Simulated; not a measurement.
# Tl2Ge2Ca4S8, BLYP: a self-consistent calculation at fixed positions

Program: an electronic-structure code (development build), plane waves with its own PAW datasets. The cell is a known structure type with other elements put in, at an estimated volume. It was generated, and needn't be a real material.

## Input

Lengths are in Å, energies in eV and positions fractional. Keys for the starting density, mixing and convergence are left out.

```yaml
crystal:
  lattice:
    - [8.301787, 0.0, 0.0]
    - [0.0, 7.349443, 0.0]
    - [0.0, 0.0, 6.833357]
  atoms:
    - { symbol: Tl, position: [0.0, 0.85255, 0.37172] }
    - { symbol: Tl, position: [0.5, 0.14745, 0.87172] }
    - { symbol: Ge, position: [0.5, 0.82613, 0.37507] }
    - { symbol: Ge, position: [0.0, 0.17387, 0.87507] }
    - { symbol: Ca, position: [0.7546, 0.6689, 0.877] }
    - { symbol: Ca, position: [0.7454, 0.3311, 0.377] }
    - { symbol: Ca, position: [0.2454, 0.6689, 0.877] }
    - { symbol: Ca, position: [0.2546, 0.3311, 0.377] }
    - { symbol: S, position: [0.0, 0.86589, 0.77174] }
    - { symbol: S, position: [0.5, 0.13411, 0.27174] }
    - { symbol: S, position: [0.72929, 0.66872, 0.25376] }
    - { symbol: S, position: [0.77071, 0.33128, 0.75376] }
    - { symbol: S, position: [0.27071, 0.66872, 0.25376] }
    - { symbol: S, position: [0.22929, 0.33128, 0.75376] }
    - { symbol: S, position: [0.5, 0.80719, 0.72108] }
    - { symbol: S, position: [0.0, 0.19281, 0.22108] }
kpoints:
  mp_grid: { grid: [2, 3, 3], shift: [0.5, 0.0, 0.0] }
magnetization:
  spin_polarized: false
scf:
  occupations: { method: fermi_dirac }
  lower_state_search: "off"
hamiltonian:
  pseudopotentials: { kind: paw }
  xc: blyp
basis:
  ecutwfc: 420
```

## Result

- Free energy: -46113.2517 eV per cell, -2882.0782 eV per atom (its zero depends on the PAW datasets)
- Energy extrapolated to zero smearing: -46113.1511 eV per cell
- Valence electrons: 142
- k-points at the start of the run: 4
- Spin: not polarised

Electrons near each atom are the smooth valence density's integral over a sphere (radii in Å: Tl 1.40, Ge 1.40, Ca 1.40, S 1.32). The spheres may overlap, only waves up to 11 Å⁻¹ are summed, and the values aren't ionic charges.

| Atom | Electrons |
|---|---|
| Tl 1 | 11.35 |
| Tl 2 | 11.35 |
| Ge 3 | 12.93 |
| Ge 4 | 12.93 |
| Ca 5 | 8.65 |
| Ca 6 | 8.65 |
| Ca 7 | 8.65 |
| Ca 8 | 8.65 |
| S 9 | 5.44 |
| S 10 | 5.44 |
| S 11 | 5.44 |
| S 12 | 5.44 |
| S 13 | 5.44 |
| S 14 | 5.44 |
| S 15 | 5.46 |
| S 16 | 5.46 |

Long-wave Fourier components of the smooth valence density, as its integral over the cell times exp(-iG·r), in electrons:

| h k l | d, Å | Re | Im |
|---|---|---|---|
| 0 1 0 | 7.349 | 8.97 | 0.00 |
| 1 1 0 | 5.503 | 0.00 | -7.95 |
| 1 -1 0 | 5.503 | 0.00 | 7.95 |
| 1 0 1 | 5.276 | 6.38 | 5.20 |
| 1 0 -1 | 5.276 | 6.38 | -5.20 |
| 0 1 1 | 5.004 | 8.46 | -7.74 |
| 0 1 -1 | 5.004 | -8.46 | -7.74 |
| 1 1 1 | 4.286 | 0.62 | 0.50 |
| 1 1 -1 | 4.286 | 0.62 | -0.50 |
| 1 -1 1 | 4.286 | 0.62 | 0.50 |
| 1 -1 -1 | 4.286 | 0.62 | -0.50 |
| 2 0 0 | 4.151 | 12.8 | 0.00 |
| 0 2 0 | 3.675 | -44.4 | 0.00 |
| 2 1 0 | 3.614 | 46.1 | 0.00 |

This state isn't known to be the ground state.
